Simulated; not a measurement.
# O8V4Mn2, RPBE: a self-consistent calculation at fixed positions

Program: an electronic-structure code (development build), plane waves with its own PAW datasets. The cell is a known structure type with other elements put in, at an estimated volume. It was generated, and needn't be a real material.

## Input

Lengths are in Å, energies in eV and positions fractional. Keys for the starting density, mixing and convergence are left out.

```yaml
crystal:
  lattice:
    - [0.0, 4.283935, 4.283935]
    - [4.283935, 0.0, 4.283935]
    - [4.283935, 4.283935, 0.0]
  atoms:
    - { symbol: O, position: [0.2639, 0.2639, 0.2639] }
    - { symbol: O, position: [0.2917, 0.7361, 0.7361] }
    - { symbol: O, position: [0.2639, 0.2639, 0.7083] }
    - { symbol: O, position: [0.7361, 0.2917, 0.7361] }
    - { symbol: O, position: [0.7083, 0.2639, 0.2639] }
    - { symbol: O, position: [0.7361, 0.7361, 0.7361] }
    - { symbol: O, position: [0.2639, 0.7083, 0.2639] }
    - { symbol: O, position: [0.7361, 0.7361, 0.2917] }
    - { symbol: V, position: [0.5, 0.5, 0.5], spin: 2.0 }
    - { symbol: V, position: [0.0, 0.5, 0.5], spin: 2.0 }
    - { symbol: V, position: [0.5, 0.5, 0.0], spin: 2.0 }
    - { symbol: V, position: [0.5, 0.0, 0.5], spin: 2.0 }
    - { symbol: Mn, position: [0.125, 0.125, 0.125], spin: 4.5 }
    - { symbol: Mn, position: [0.875, 0.875, 0.875], spin: 4.5 }
kpoints:
  mp_grid: { grid: [4, 4, 4], shift: [0.0, 0.0, 0.0] }
magnetization:
  spin_polarized: true
scf:
  occupations: { method: fermi_dirac }
hamiltonian:
  pseudopotentials: { kind: paw }
  xc: rpbe
basis:
  ecutwfc: 420
```

## Result

- Free energy: -24036.7600 eV per cell, -1716.9114 eV per atom (its zero depends on the PAW datasets)
- Energy extrapolated to zero smearing: -24036.6165 eV per cell
- Valence electrons: 130
- k-points at the start of the run: 8
- Spin: collinear
- Total spin moment of the cell: about 2.0 μB

Electrons near each atom are the smooth valence density's integral over a sphere (radii in Å: O 0.95, V 1.40, Mn 1.40). The spheres may overlap, only waves up to 11 Å⁻¹ are summed, and the values aren't ionic charges. The spin moments are the program's own, from other spheres that don't overlap.

| Atom | Electrons | Spin moment, μB |
|---|---|---|
| O 1 | 5.75 | 0.04 |
| O 2 | 5.75 | 0.04 |
| O 3 | 5.75 | 0.04 |
| O 4 | 5.75 | 0.04 |
| O 5 | 5.75 | 0.04 |
| O 6 | 5.75 | 0.04 |
| O 7 | 5.75 | 0.04 |
| O 8 | 5.75 | 0.04 |
| V 9 | 12.75 | -1.44 |
| V 10 | 12.75 | -1.44 |
| V 11 | 12.75 | -1.44 |
| V 12 | 12.75 | -1.44 |
| Mn 13 | 14.30 | 3.85 |
| Mn 14 | 14.30 | 3.85 |

Long-wave Fourier components of the smooth valence density, as its integral over the cell times exp(-iG·r), in electrons:

| h k l | d, Å | Re | Im |
|---|---|---|---|
| 0 0 1 | 4.947 | -9.02 | 0.00 |
| 0 1 0 | 4.947 | -9.02 | 0.00 |
| 1 0 0 | 4.947 | -9.02 | 0.00 |
| 1 1 1 | 4.947 | 9.02 | 0.00 |
| 0 1 -1 | 3.029 | 21.9 | 0.00 |
| 1 0 -1 | 3.029 | 21.9 | 0.00 |
| 1 1 2 | 3.029 | -21.9 | 0.00 |
| 1 2 1 | 3.029 | -21.9 | 0.00 |
| 1 -1 0 | 3.029 | 21.9 | 0.00 |
| 2 1 1 | 3.029 | -21.9 | 0.00 |
| 0 1 2 | 2.583 | -26.7 | 0.00 |
| 0 2 1 | 2.583 | -26.7 | 0.00 |
| 1 0 2 | 2.583 | -26.7 | 0.00 |
| 1 1 -1 | 2.583 | 26.7 | 0.00 |

This state isn't known to be the ground state.
